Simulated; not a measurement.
# Mg2Ti2P6, a composed functional: a self-consistent calculation at fixed positions

Program: an electronic-structure code (development build), plane waves with its own PAW datasets. The cell is a known structure type with other elements put in, at an estimated volume. It was generated, and needn't be a real material.

## Input

Lengths are in Å, energies in eV and positions fractional. Keys for the starting density, mixing and convergence are left out.

```yaml
crystal:
  lattice:
    - [5.918099, 0.0, 0.0]
    - [-2.959049, 5.125226, 0.0]
    - [-2.959049, 1.708409, 5.424364]
  atoms:
    - { symbol: Mg, position: [0.3557, 0.6443, 0.0671] }
    - { symbol: Mg, position: [0.6443, 0.3557, 0.9329] }
    - { symbol: Ti, position: [0.1451, 0.8549, 0.4353] }
    - { symbol: Ti, position: [0.8549, 0.1451, 0.5647] }
    - { symbol: P, position: [0.56226, 0.77511, 0.73905] }
    - { symbol: P, position: [0.22489, 0.0481, 0.73905] }
    - { symbol: P, position: [0.9519, 0.43774, 0.73905] }
    - { symbol: P, position: [0.43774, 0.22489, 0.26095] }
    - { symbol: P, position: [0.77511, 0.9519, 0.26095] }
    - { symbol: P, position: [0.0481, 0.56226, 0.26095] }
kpoints:
  mp_grid: { grid: [4, 4, 4], shift: [0.0, 0.0, 0.0] }
magnetization:
  spin_polarized: false
scf:
  occupations: { method: cold, width: 0.1056 }
  lower_state_search: "off"
hamiltonian:
  pseudopotentials: { kind: paw }
  xc: { exchange: r2scan, correlation: pbesol }
basis:
  ecutwfc: 500
```

## Result

- Free energy: -13441.0667 eV per cell, -1344.1067 eV per atom (its zero depends on the PAW datasets)
- Energy extrapolated to zero smearing: -13441.0649 eV per cell
- Valence electrons: 74
- k-points at the start of the run: 14
- Spin: not polarised

Electrons near each atom are the smooth valence density's integral over a sphere (radii in Å: Mg 1.40, Ti 1.40, P 1.39). The spheres may overlap, only waves up to 11 Å⁻¹ are summed, and the values aren't ionic charges.

| Atom | Electrons |
|---|---|
| Mg 1 | 9.45 |
| Mg 2 | 9.45 |
| Ti 3 | 11.79 |
| Ti 4 | 11.79 |
| P 5 | 4.74 |
| P 6 | 4.74 |
| P 7 | 4.74 |
| P 8 | 4.74 |
| P 9 | 4.74 |
| P 10 | 4.74 |

Long-wave Fourier components of the smooth valence density, as its integral over the cell times exp(-iG·r), in electrons:

| h k l | d, Å | Re | Im |
|---|---|---|---|
| 0 0 1 | 5.424 | -4.09 | 0.00 |
| 1 -1 -1 | 4.888 | 2.72 | 0.00 |
| 0 1 0 | 4.888 | 2.72 | 0.00 |
| 1 0 0 | 4.888 | 2.72 | 0.00 |
| 1 0 -1 | 4.337 | -10.4 | 0.00 |
| 1 -1 0 | 4.337 | -10.4 | 0.00 |
| 0 1 1 | 4.337 | -10.4 | 0.00 |
| 0 1 -1 | 3.186 | -25.2 | 0.00 |
| 1 0 1 | 3.186 | -25.2 | 0.00 |
| 1 -1 -2 | 3.186 | -25.2 | 0.00 |
| 2 -1 -1 | 2.959 | 23.5 | 0.00 |
| 1 1 0 | 2.959 | 23.5 | 0.00 |
| 1 -2 -1 | 2.959 | 23.5 | 0.00 |
| 1 0 -2 | 2.748 | -0.19 | 0.00 |

This state isn't known to be the ground state.
